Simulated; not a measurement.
# BaF8C2, a composed functional: a self-consistent calculation at fixed positions

Program: an electronic-structure code (development build), plane waves with its own PAW datasets. The cell is a known structure type with other elements put in, at an estimated volume. It was generated, and needn't be a real material.

## Input

Lengths are in Å, energies in eV and positions fractional. Keys for the starting density, mixing and convergence are left out.

```yaml
crystal:
  lattice:
    - [0.0, 5.093233, 0.0]
    - [6.356001, -2.546616, 0.0]
    - [1.801116, 0.0, -4.490822]
  atoms:
    - { symbol: Ba, position: [0.0, 0.0, 0.0] }
    - { symbol: F, position: [0.601, 0.202, 0.0727] }
    - { symbol: F, position: [0.399, 0.798, 0.9273] }
    - { symbol: F, position: [0.7704, 0.5408, 0.1493] }
    - { symbol: F, position: [0.2296, 0.4592, 0.8507] }
    - { symbol: F, position: [0.3872, 0.2308, 0.4677] }
    - { symbol: F, position: [0.1564, 0.7692, 0.5323] }
    - { symbol: F, position: [0.6128, 0.7692, 0.5323] }
    - { symbol: F, position: [0.8436, 0.2308, 0.4677] }
    - { symbol: C, position: [0.6531, 0.3062, 0.2916] }
    - { symbol: C, position: [0.3469, 0.6938, 0.7084] }
kpoints:
  mp_grid: { grid: [4, 3, 4], shift: [0.0, 0.0, 0.5] }
magnetization:
  spin_polarized: false
scf:
  occupations: { method: cold, width: 0.0608 }
  lower_state_search: "off"
hamiltonian:
  pseudopotentials: { kind: paw }
  xc: { exchange: { pbe: 0.22, b88: 0.78 }, correlation: lda }
basis:
  ecutwfc: 420
```

## Result

- Free energy: -13087.0759 eV per cell, -1189.7342 eV per atom (its zero depends on the PAW datasets)
- Energy extrapolated to zero smearing: -13087.0745 eV per cell
- Valence electrons: 74
- k-points at the start of the run: 24
- Spin: not polarised

Electrons near each atom are the smooth valence density's integral over a sphere (radii in Å: Ba 1.40, F 0.96, C 1.06). The spheres may overlap, only waves up to 11 Å⁻¹ are summed, and the values aren't ionic charges.

| Atom | Electrons |
|---|---|
| Ba 1 | 7.42 |
| F 2 | 6.81 |
| F 3 | 6.81 |
| F 4 | 6.84 |
| F 5 | 6.84 |
| F 6 | 6.82 |
| F 7 | 6.82 |
| F 8 | 6.82 |
| F 9 | 6.82 |
| C 10 | 5.13 |
| C 11 | 5.13 |

Long-wave Fourier components of the smooth valence density, as its integral over the cell times exp(-iG·r), in electrons:

| h k l | d, Å | Re | Im |
|---|---|---|---|
| 0 1 0 | 5.899 | -0.64 | 0.00 |
| 1 0 0 | 4.676 | -8.22 | 0.00 |
| 1 -1 0 | 4.676 | -8.22 | 0.00 |
| 0 0 1 | 4.491 | -1.47 | 0.00 |
| 0 1 1 | 4.462 | -13.0 | 0.00 |
| 1 0 1 | 3.508 | 16.1 | 0.00 |
| 1 -1 -1 | 3.508 | 16.1 | 0.00 |
| 1 1 0 | 3.113 | 8.73 | 0.00 |
| 1 -2 0 | 3.113 | 8.73 | 0.00 |
| 0 1 -1 | 3.065 | 8.30 | 0.00 |
| 0 2 1 | 3.038 | 16.9 | 0.00 |
| 1 0 -1 | 3.024 | -15.8 | 0.00 |
| 1 -1 1 | 3.024 | -15.8 | 0.00 |
| 1 1 1 | 3.006 | -0.48 | 0.00 |

This state isn't known to be the ground state.
